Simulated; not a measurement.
# GdB2Co3, PBE: a self-consistent calculation at fixed positions

Program: an electronic-structure code (development build), plane waves with its own PAW datasets. The cell is a known structure type with other elements put in, then strained and with its atoms displaced. It was generated, and needn't be a real material.

## Input

Lengths are in Å, energies in eV and positions fractional. Keys for the starting density, mixing and convergence are left out.

```yaml
crystal:
  lattice:
    - [2.395379, 4.524697, 0.036148]
    - [-2.283032, 4.459833, 0.057269]
    - [-0.012776, 0.032624, 3.184431]
  atoms:
    - { symbol: Gd, position: [0.952483, 0.031917, 0.011413] }
    - { symbol: B, position: [0.298039, 0.35608, 0.010882] }
    - { symbol: B, position: [0.700669, 0.635666, 0.012282] }
    - { symbol: Co, position: [0.473726, 0.558856, 0.438052] }
    - { symbol: Co, position: [0.475787, 0.979749, 0.513231] }
    - { symbol: Co, position: [0.999669, 0.504933, 0.452022] }
kpoints:
  mp_grid: { grid: [4, 5, 6], shift: [0.0, 0.5, 0.0] }
magnetization:
  spin_polarized: false
scf:
  occupations: { method: fermi_dirac }
  lower_state_search: "off"
hamiltonian:
  pseudopotentials: { kind: paw }
  xc: pbe
basis:
  ecutwfc: 420
```

## Result

- Free energy: -25016.6245 eV per cell, -4169.4374 eV per atom (its zero depends on the PAW datasets)
- Energy extrapolated to zero smearing: -25016.1929 eV per cell
- Valence electrons: 75
- k-points at the start of the run: 62
- Spin: not polarised

Electrons near each atom are the smooth valence density's integral over a sphere (radii in Å: Gd 1.40, B 1.15, Co 1.39). The spheres may overlap, only waves up to 11 Å⁻¹ are summed, and the values aren't ionic charges.

| Atom | Electrons |
|---|---|
| Gd 1 | 16.12 |
| B 2 | 2.97 |
| B 3 | 3.18 |
| Co 4 | 17.35 |
| Co 5 | 17.36 |
| Co 6 | 17.65 |

Long-wave Fourier components of the smooth valence density, as its integral over the cell times exp(-iG·r), in electrons:

| h k l | d, Å | Re | Im |
|---|---|---|---|
| 1 1 0 | 4.490 | -3.08 | -5.37 |
| 1 0 0 | 4.194 | -2.57 | -0.61 |
| 0 1 0 | 4.104 | -3.14 | 4.77 |
| 0 0 1 | 3.184 | -23.3 | -8.83 |
| 1 1 1 | 2.623 | 19.3 | 3.59 |
| 1 1 -1 | 2.572 | 20.0 | 8.22 |
| 2 1 0 | 2.552 | -2.37 | 9.12 |
| 1 0 1 | 2.538 | 18.3 | 5.45 |
| 0 1 1 | 2.537 | 18.4 | 0.53 |
| 1 0 -1 | 2.534 | 19.1 | 6.72 |
| 0 1 -1 | 2.495 | 15.3 | -15.2 |
| 1 2 0 | 2.491 | 1.91 | 0.23 |
| 1 -1 0 | 2.339 | -3.73 | 8.72 |
| 2 2 0 | 2.245 | 35.9 | 2.20 |

This state isn't known to be the ground state.
